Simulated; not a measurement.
# Li4Se2Er3InN, LDA: a self-consistent calculation at fixed positions

Program: an electronic-structure code (development build), plane waves with its own PAW datasets. The cell is a stack of two films. It was generated, and needn't be a real material.

## Input

Lengths are in Å, energies in eV and positions fractional. Keys for the starting density, mixing and convergence are left out.

```yaml
crystal:
  lattice:
    - [4.428447, 0.016793, -0.015992]
    - [0.023749, 6.516333, 0.186789]
    - [-0.029591, 0.244392, 8.246523]
  atoms:
    - { symbol: Li, position: [0.532736, 0.833343, 0.120495] }
    - { symbol: Li, position: [0.023644, 0.302348, 0.341303] }
    - { symbol: Li, position: [0.544398, 0.277433, 0.129659] }
    - { symbol: Li, position: [0.993791, 0.786857, 0.324686] }
    - { symbol: Se, position: [0.038148, 0.55078, 0.096733] }
    - { symbol: Se, position: [0.518397, 0.08559, 0.344937] }
    - { symbol: Er, position: [0.549333, 0.733388, 0.61676] }
    - { symbol: Er, position: [0.089825, 0.955211, 0.840857] }
    - { symbol: Er, position: [0.597379, 0.223066, 0.625034] }
    - { symbol: In, position: [0.074922, 0.480805, 0.805013] }
    - { symbol: "N", position: [0.564725, 0.945836, 0.851702] }
kpoints:
  mp_grid: { grid: [4, 3, 3], shift: [0.5, 0.0, 0.0] }
magnetization:
  spin_polarized: false
scf:
  occupations: { method: fermi_dirac, width: 0.0329 }
  lower_state_search: "off"
hamiltonian:
  pseudopotentials: { kind: paw }
  xc: lda
basis:
  ecutwfc: 420
```

## Result

- Free energy: -52995.7455 eV per cell, -4817.7950 eV per atom (its zero depends on the PAW datasets)
- Energy extrapolated to zero smearing: -52995.5880 eV per cell
- Valence electrons: 128
- k-points at the start of the run: 18
- Spin: not polarised

Electrons near each atom are the smooth valence density's integral over a sphere (radii in Å: Li 1.40, Se 1.40, Er 1.40, In 1.40, N 1.02). The spheres may overlap, only waves up to 11 Å⁻¹ are summed, and the values aren't ionic charges.

| Atom | Electrons |
|---|---|
| Li 1 | 2.67 |
| Li 2 | 2.74 |
| Li 3 | 2.91 |
| Li 4 | 2.60 |
| Se 5 | 15.11 |
| Se 6 | 15.26 |
| Er 7 | 20.11 |
| Er 8 | 20.28 |
| Er 9 | 20.20 |
| In 10 | 11.66 |
| N 11 | 4.75 |

Long-wave Fourier components of the smooth valence density, as its integral over the cell times exp(-iG·r), in electrons:

| h k l | d, Å | Re | Im |
|---|---|---|---|
| 0 0 1 | 8.236 | -6.68 | 31.1 |
| 0 1 0 | 6.508 | 12.6 | 2.70 |
| 0 1 1 | 5.257 | -16.3 | 17.1 |
| 0 1 -1 | 4.967 | -1.51 | 3.23 |
| 1 0 0 | 4.428 | -11.8 | 2.54 |
| 0 0 2 | 4.118 | -16.6 | -9.30 |
| 1 0 -1 | 3.913 | 41.8 | -17.2 |
| 1 0 1 | 3.888 | 41.6 | -19.4 |
| 1 1 0 | 3.674 | -14.2 | 12.0 |
| 1 -1 0 | 3.648 | -28.5 | -7.27 |
| 0 1 2 | 3.575 | -3.96 | 34.5 |
| 0 1 -2 | 3.392 | -13.1 | -26.3 |
| 1 1 1 | 3.389 | 8.98 | 20.4 |
| 1 -1 -1 | 3.385 | 3.61 | -16.6 |

This state isn't known to be the ground state.
